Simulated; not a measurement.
# TbPd3, PBE: a self-consistent calculation at fixed positions

Program: an electronic-structure code (development build), plane waves with its own PAW datasets. The cell is a known structure type with other elements put in, then strained and with its atoms displaced. It was generated, and needn't be a real material.

## Input

Lengths are in Å, energies in eV and positions fractional. Keys for the starting density, mixing and convergence are left out.

```yaml
crystal:
  lattice:
    - [3.979054, -0.035097, -0.0416]
    - [-0.035097, 4.092004, 0.027066]
    - [-0.0416, 0.027066, 4.048718]
  atoms:
    - { symbol: Tb, position: [0.991033, 0.002832, 0.999519] }
    - { symbol: Pd, position: [0.006369, 0.493303, 0.525266] }
    - { symbol: Pd, position: [0.486351, 0.993915, 0.515175] }
    - { symbol: Pd, position: [0.506416, 0.477452, 0.004225] }
kpoints:
  mp_grid: { grid: [5, 5, 5], shift: [0.0, 0.0, 0.5] }
magnetization:
  spin_polarized: false
scf:
  occupations: { method: fermi_dirac }
  lower_state_search: "off"
hamiltonian:
  pseudopotentials: { kind: paw }
  xc: pbe
basis:
  ecutwfc: 420
```

## Result

- Free energy: -30859.8608 eV per cell, -7714.9652 eV per atom (its zero depends on the PAW datasets)
- Energy extrapolated to zero smearing: -30859.4214 eV per cell
- Valence electrons: 73
- k-points at the start of the run: 63
- Spin: not polarised

Electrons near each atom are the smooth valence density's integral over a sphere (radii in Å: Tb 1.40, Pd 1.40). The spheres may overlap, only waves up to 11 Å⁻¹ are summed, and the values aren't ionic charges.

| Atom | Electrons |
|---|---|
| Tb 1 | 17.13 |
| Pd 2 | 17.41 |
| Pd 3 | 17.41 |
| Pd 4 | 17.41 |

Long-wave Fourier components of the smooth valence density, as its integral over the cell times exp(-iG·r), in electrons:

| h k l | d, Å | Re | Im |
|---|---|---|---|
| 0 1 0 | 4.091 | 0.17 | -2.31 |
| 0 0 1 | 4.048 | 0.26 | 3.24 |
| 1 0 0 | 3.978 | 0.05 | -0.40 |
| 0 1 1 | 2.896 | 0.00 | -2.15 |
| 1 -1 0 | 2.877 | -0.18 | -0.82 |
| 1 0 -1 | 2.867 | -0.13 | 1.44 |
| 0 1 -1 | 2.859 | 0.01 | -1.38 |
| 1 1 0 | 2.828 | 0.01 | 0.15 |
| 1 0 1 | 2.808 | 0.21 | 3.48 |
| 1 -1 -1 | 2.372 | 36.9 | 1.26 |
| 1 1 -1 | 2.324 | 35.9 | 4.91 |
| 1 -1 1 | 2.319 | 35.7 | -3.76 |
| 1 1 1 | 2.312 | 36.0 | -0.10 |
| 0 2 0 | 2.046 | 30.5 | 3.09 |

This state isn't known to be the ground state.
